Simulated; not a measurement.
# OsCl6K, BLYP: a self-consistent calculation at fixed positions

Program: an electronic-structure code (development build), plane waves with its own PAW datasets. The cell is a known structure type with other elements put in, at an estimated volume. It was generated, and needn't be a real material.

## Input

Lengths are in Å, energies in eV and positions fractional. Keys for the starting density, mixing and convergence are left out.

```yaml
crystal:
  lattice:
    - [6.19091701, 0.0, 0.0]
    - [-0.77378384, 6.14236682, 0.0]
    - [-0.77378384, -0.87737126, 6.07939076]
  atoms:
    - { symbol: Os, position: [0.0, 0.0, 0.0] }
    - { symbol: Cl, position: [0.717, 0.789, 0.103] }
    - { symbol: Cl, position: [0.103, 0.717, 0.789] }
    - { symbol: Cl, position: [0.789, 0.103, 0.717] }
    - { symbol: Cl, position: [0.283, 0.211, 0.897] }
    - { symbol: Cl, position: [0.897, 0.283, 0.211] }
    - { symbol: Cl, position: [0.211, 0.897, 0.283] }
    - { symbol: K, position: [0.5, 0.5, 0.5] }
kpoints:
  mp_grid: { grid: [3, 3, 3], shift: [0.0, 0.0, 0.0] }
magnetization:
  spin_polarized: false
scf:
  occupations: { method: gaussian, width: 0.0689 }
  lower_state_search: "off"
hamiltonian:
  pseudopotentials: { kind: paw }
  xc: blyp
basis:
  ecutwfc: 420
```

## Result

- Free energy: -19466.4180 eV per cell, -2433.3022 eV per atom (its zero depends on the PAW datasets)
- Energy extrapolated to zero smearing: -19466.4048 eV per cell
- Valence electrons: 67
- k-points at the start of the run: 6
- Spin: not polarised

Electrons near each atom are the smooth valence density's integral over a sphere (radii in Å: Os 1.40, Cl 1.28, K 1.40). The spheres may overlap, only waves up to 11 Å⁻¹ are summed, and the values aren't ionic charges.

| Atom | Electrons |
|---|---|
| Os 1 | 15.15 |
| Cl 2 | 6.27 |
| Cl 3 | 6.27 |
| Cl 4 | 6.27 |
| Cl 5 | 6.27 |
| Cl 6 | 6.27 |
| Cl 7 | 6.27 |
| K 8 | 7.76 |

Long-wave Fourier components of the smooth valence density, as its integral over the cell times exp(-iG·r), in electrons:

| h k l | d, Å | Re | Im |
|---|---|---|---|
| 0 0 1 | 6.079 | 16.1 | 0.00 |
| 0 1 0 | 6.079 | 16.1 | 0.00 |
| 1 0 0 | 6.079 | 16.1 | 0.00 |
| 0 1 -1 | 4.643 | 16.1 | 0.00 |
| 1 0 -1 | 4.643 | 16.1 | 0.00 |
| 1 -1 0 | 4.643 | 16.1 | 0.00 |
| 1 1 0 | 4.021 | 19.2 | 0.00 |
| 0 1 1 | 4.021 | 19.2 | 0.00 |
| 1 0 1 | 4.021 | 19.2 | 0.00 |
| 1 1 -1 | 3.690 | 10.1 | 0.00 |
| 1 -1 1 | 3.690 | 10.1 | 0.00 |
| 1 -1 -1 | 3.690 | 10.1 | 0.00 |
| 1 1 1 | 3.095 | -12.9 | 0.00 |
| 0 0 2 | 3.040 | 3.29 | 0.00 |

This state isn't known to be the ground state.
